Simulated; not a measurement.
# Ge4, a composed functional: a self-consistent calculation at fixed positions

Program: an electronic-structure code (development build), plane waves with its own PAW datasets. The cell is a known structure type with other elements put in, at an estimated volume. It was generated, and needn't be a real material.

## Input

Lengths are in Å, energies in eV and positions fractional. Keys for the starting density, mixing and convergence are left out.

```yaml
crystal:
  lattice:
    - [3.31162, 0.0, 0.0]
    - [1.65581, -5.233845, 0.0]
    - [0.0, 0.0, -4.371783]
  atoms:
    - { symbol: Ge, position: [0.1034, 0.7932, 0.9194] }
    - { symbol: Ge, position: [0.3966, 0.2068, 0.4194] }
    - { symbol: Ge, position: [0.8966, 0.2068, 0.0806] }
    - { symbol: Ge, position: [0.6034, 0.7932, 0.5806] }
kpoints:
  mp_grid: { grid: [6, 4, 4], shift: [0.5, 0.5, 0.0] }
magnetization:
  spin_polarized: false
scf:
  occupations: { method: fermi_dirac }
  lower_state_search: "off"
hamiltonian:
  pseudopotentials: { kind: paw }
  xc: { exchange: { b88: 0.46, pbe: 0.54 }, correlation: pbesol }
basis:
  ecutwfc: 420
```

## Result

- Free energy: -17217.8763 eV per cell, -4304.4691 eV per atom (its zero depends on the PAW datasets)
- Energy extrapolated to zero smearing: -17217.8323 eV per cell
- Valence electrons: 56
- k-points at the start of the run: 36
- Spin: not polarised

Electrons near each atom are the smooth valence density's integral over a sphere (radii in Å: Ge 1.40). The spheres may overlap, only waves up to 11 Å⁻¹ are summed, and the values aren't ionic charges.

| Atom | Electrons |
|---|---|
| Ge 1 | 13.34 |
| Ge 2 | 13.34 |
| Ge 3 | 13.34 |
| Ge 4 | 13.34 |

Long-wave Fourier components of the smooth valence density, as its integral over the cell times exp(-iG·r), in electrons:

| h k l | d, Å | Re | Im |
|---|---|---|---|
| 0 1 0 | 5.234 | 13.0 | 0.00 |
| 0 1 1 | 3.355 | -19.2 | 0.00 |
| 0 1 -1 | 3.355 | 19.2 | 0.00 |
| 0 2 0 | 2.617 | -30.5 | 0.00 |
| 1 0 1 | 2.560 | 24.4 | 0.00 |
| 1 0 -1 | 2.560 | 24.4 | 0.00 |
| 1 1 1 | 2.560 | 24.4 | 0.00 |
| 1 1 -1 | 2.560 | 24.4 | 0.00 |
| 0 2 1 | 2.245 | -8.06 | 0.00 |
| 0 2 -1 | 2.245 | 8.06 | 0.00 |
| 0 0 2 | 2.186 | 16.4 | 0.00 |
| 1 2 1 | 2.105 | -9.66 | 0.00 |
| 1 2 -1 | 2.105 | -9.66 | 0.00 |
| 1 -1 1 | 2.105 | -9.66 | 0.00 |

This state isn't known to be the ground state.
